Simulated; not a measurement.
# C2Y4, r2SCAN: a self-consistent calculation at fixed positions

Program: an electronic-structure code (development build), plane waves with its own PAW datasets. The cell is strained, with displaced atoms. It was generated, and needn't be a real material.

## Input

Lengths are in Å, energies in eV and positions fractional. Keys for the starting density, mixing and convergence are left out.

```yaml
crystal:
  lattice:
    - [5.549626, 3.124326, -0.123597]
    - [-1.860485, 3.142703, 0.04744]
    - [-0.135966, -2.083145, 6.081105]
  atoms:
    - { symbol: C, position: [0.990953, 0.976495, 0.013494] }
    - { symbol: C, position: [0.486252, 0.501842, 0.978903] }
    - { symbol: "Y", position: [0.152887, 0.390341, 0.759287] }
    - { symbol: "Y", position: [0.633023, 0.891796, 0.783978] }
    - { symbol: "Y", position: [0.376566, 0.117963, 0.238812] }
    - { symbol: "Y", position: [0.878837, 0.579961, 0.220859] }
kpoints:
  mp_grid: { grid: [3, 5, 3], shift: [0.5, 0.5, 0.5] }
magnetization:
  spin_polarized: false
scf:
  occupations: { method: fermi_dirac }
  lower_state_search: "off"
hamiltonian:
  pseudopotentials: { kind: paw }
  xc: r2scan
basis:
  ecutwfc: 500
```

## Result

- Free energy: -15944.3321 eV per cell, -2657.3887 eV per atom (its zero depends on the PAW datasets)
- Energy extrapolated to zero smearing: -15944.2723 eV per cell
- Valence electrons: 52
- k-points at the start of the run: 23
- Spin: not polarised

Electrons near each atom are the smooth valence density's integral over a sphere (radii in Å: C 1.06, Y 1.40). The spheres may overlap, only waves up to 11 Å⁻¹ are summed, and the values aren't ionic charges.

| Atom | Electrons |
|---|---|
| C 1 | 3.66 |
| C 2 | 3.71 |
| Y 3 | 8.89 |
| Y 4 | 8.93 |
| Y 5 | 8.80 |
| Y 6 | 8.90 |

Long-wave Fourier components of the smooth valence density, as its integral over the cell times exp(-iG·r), in electrons:

| h k l | d, Å | Re | Im |
|---|---|---|---|
| 1 0 0 | 6.229 | -0.77 | -0.88 |
| 0 0 1 | 6.079 | 12.0 | 0.15 |
| 1 0 -1 | 4.889 | -0.81 | 2.83 |
| 1 0 1 | 3.958 | 0.41 | -0.14 |
| 0 1 0 | 3.521 | -0.86 | -0.68 |
| 0 1 -1 | 3.472 | 1.08 | 1.19 |
| 1 -1 0 | 3.170 | 3.42 | 0.32 |
| 2 0 0 | 3.114 | 3.05 | 1.14 |
| 1 1 -1 | 3.091 | 6.03 | 0.53 |
| 2 0 -1 | 3.041 | -15.7 | 3.27 |
| 0 0 2 | 3.040 | -15.0 | 0.42 |
| 1 0 -2 | 2.988 | 0.64 | 3.95 |
| 1 -1 1 | 2.978 | -15.7 | 2.23 |
| 1 1 0 | 2.970 | -15.3 | 1.39 |

This state isn't known to be the ground state.
